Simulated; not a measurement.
# In2Br6, PBE: a self-consistent calculation at fixed positions

Program: an electronic-structure code (development build), plane waves with its own PAW datasets. The cell matches entry 1539511 of the Crystallography Open Database, at 1.001 times its volume per atom.

## Input

Lengths are in Å, energies in eV and positions fractional. Keys for the starting density, mixing and convergence are left out.

```yaml
crystal:
  lattice:
    - [6.648722, 0.0, 0.0]
    - [3.324361, -5.822883, 0.0]
    - [2.159284, 0.0, -6.274568]
  atoms:
    - { symbol: In, position: [0.1666, 0.6668, 0.0] }
    - { symbol: In, position: [0.8334, 0.3332, 0.0] }
    - { symbol: Br, position: [0.2309, 0.0, 0.7538] }
    - { symbol: Br, position: [0.7691, 0.0, 0.2462] }
    - { symbol: Br, position: [0.928, 0.6508, 0.7579] }
    - { symbol: Br, position: [0.4212, 0.6508, 0.2421] }
    - { symbol: Br, position: [0.072, 0.3492, 0.2421] }
    - { symbol: Br, position: [0.5788, 0.3492, 0.7579] }
kpoints:
  mp_grid: { grid: [3, 3, 3], shift: [0.0, 0.5, 0.0] }
magnetization:
  spin_polarized: false
scf:
  occupations: { method: fermi_dirac }
  lower_state_search: "off"
hamiltonian:
  pseudopotentials: { kind: paw }
  xc: pbe
basis:
  ecutwfc: 420
```

## Result

- Free energy: -27901.2025 eV per cell, -3487.6503 eV per atom (its zero depends on the PAW datasets)
- Energy extrapolated to zero smearing: -27901.2025 eV per cell
- Valence electrons: 68
- k-points at the start of the run: 10
- Spin: not polarised

Electrons near each atom are the smooth valence density's integral over a sphere (radii in Å: In 1.40, Br 1.40). The spheres may overlap, only waves up to 11 Å⁻¹ are summed, and the values aren't ionic charges.

| Atom | Electrons |
|---|---|
| In 1 | 11.40 |
| In 2 | 11.40 |
| Br 3 | 6.09 |
| Br 4 | 6.09 |
| Br 5 | 6.10 |
| Br 6 | 6.10 |
| Br 7 | 6.10 |
| Br 8 | 6.10 |

Long-wave Fourier components of the smooth valence density, as its integral over the cell times exp(-iG·r), in electrons:

| h k l | d, Å | Re | Im |
|---|---|---|---|
| 0 0 1 | 6.275 | 23.5 | 0.00 |
| 0 1 0 | 5.823 | -12.6 | 0.00 |
| 1 0 0 | 5.532 | 12.1 | 0.00 |
| 1 1 0 | 5.532 | 12.1 | 0.00 |
| 1 0 1 | 4.904 | 10.9 | 0.00 |
| 1 1 1 | 4.904 | 10.9 | 0.00 |
| 0 1 1 | 4.268 | -9.70 | 0.00 |
| 0 1 -1 | 4.268 | -9.70 | 0.00 |
| 1 0 -1 | 3.662 | 7.99 | 0.00 |
| 1 1 -1 | 3.662 | 7.99 | 0.00 |
| 1 2 0 | 3.303 | -15.6 | 0.00 |
| 1 -1 0 | 3.303 | -15.6 | 0.00 |
| 2 1 1 | 3.268 | 16.2 | 0.00 |
| 1 2 1 | 3.153 | 2.87 | 0.00 |

This state isn't known to be the ground state.
